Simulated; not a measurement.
# Ge4Ca2Be4, LDA with spin-orbit coupling: a self-consistent calculation at fixed positions

Program: an electronic-structure code (development build), plane waves with its own PAW datasets. The cell is strained, with displaced atoms. It was generated, and needn't be a real material.

## Input

Lengths are in Å, energies in eV and positions fractional. Keys for the starting density, mixing and convergence are left out.

```yaml
crystal:
  lattice:
    - [4.02077, 0.004151, 0.019718]
    - [0.004151, 4.04147, -0.005101]
    - [0.048658, -0.012588, 9.869243]
  atoms:
    - { symbol: Ge, position: [0.256459, 0.246842, 0.365439] }
    - { symbol: Ge, position: [0.756473, 0.765512, 0.63203] }
    - { symbol: Ca, position: [0.242318, 0.248722, 0.744868] }
    - { symbol: Ca, position: [0.738492, 0.732517, 0.242594] }
    - { symbol: Be, position: [0.250373, 0.239163, 0.117079] }
    - { symbol: Be, position: [0.746421, 0.754994, 0.891791] }
    - { symbol: Ge, position: [0.735445, 0.252189, 0.0022] }
    - { symbol: Ge, position: [0.250496, 0.760335, 0.998511] }
    - { symbol: Be, position: [0.743233, 0.268534, 0.504574] }
    - { symbol: Be, position: [0.268814, 0.729516, 0.496111] }
kpoints:
  mp_grid: { grid: [5, 5, 2], shift: [0.0, 0.0, 0.5] }
magnetization:
  noncollinear: true
  spin_orbit: true
scf:
  occupations: { method: gaussian, width: 0.2387 }
hamiltonian:
  pseudopotentials: { kind: paw_fr }
  xc: lda
basis:
  ecutwfc: 420
```

## Result

- Free energy: -20764.2477 eV per cell, -2076.4248 eV per atom (its zero depends on the PAW datasets)
- Energy extrapolated to zero smearing: -20764.2109 eV per cell
- Valence electrons: 84
- k-points at the start of the run: 25
- Spin: spinor wavefunctions, with every site's spin moment under 0.01 μB

Electrons near each atom are the smooth valence density's integral over a sphere (radii in Å: Ge 1.40, Ca 1.40, Be 1.31). The spheres may overlap, only waves up to 11 Å⁻¹ are summed, and the values aren't ionic charges.

| Atom | Electrons |
|---|---|
| Ge 1 | 13.10 |
| Ge 2 | 13.11 |
| Ca 3 | 8.50 |
| Ca 4 | 8.54 |
| Be 5 | 2.11 |
| Be 6 | 2.12 |
| Ge 7 | 13.16 |
| Ge 8 | 13.17 |
| Be 9 | 1.82 |
| Be 10 | 1.82 |

Long-wave Fourier components of the smooth valence density, as its integral over the cell times exp(-iG·r), in electrons:

| h k l | d, Å | Re | Im |
|---|---|---|---|
| 0 0 1 | 9.869 | 8.13 | -0.27 |
| 0 0 2 | 4.934 | 8.93 | -1.41 |
| 0 1 0 | 4.042 | 1.04 | -0.10 |
| 1 0 0 | 4.021 | -1.42 | -0.04 |
| 0 1 -1 | 3.743 | 4.38 | -0.95 |
| 0 1 1 | 3.737 | -4.46 | 1.84 |
| 1 0 1 | 3.736 | -4.97 | 1.85 |
| 1 0 -1 | 3.711 | 3.10 | -1.09 |
| 0 0 3 | 3.290 | 34.5 | 0.30 |
| 1 0 2 | 3.132 | 18.3 | -0.41 |
| 0 1 -2 | 3.131 | -17.3 | 1.15 |
| 0 1 2 | 3.123 | 18.9 | -0.30 |
| 1 0 -2 | 3.102 | -20.0 | 1.14 |
| 1 1 0 | 2.853 | -10.5 | 0.26 |

This state isn't known to be the ground state.
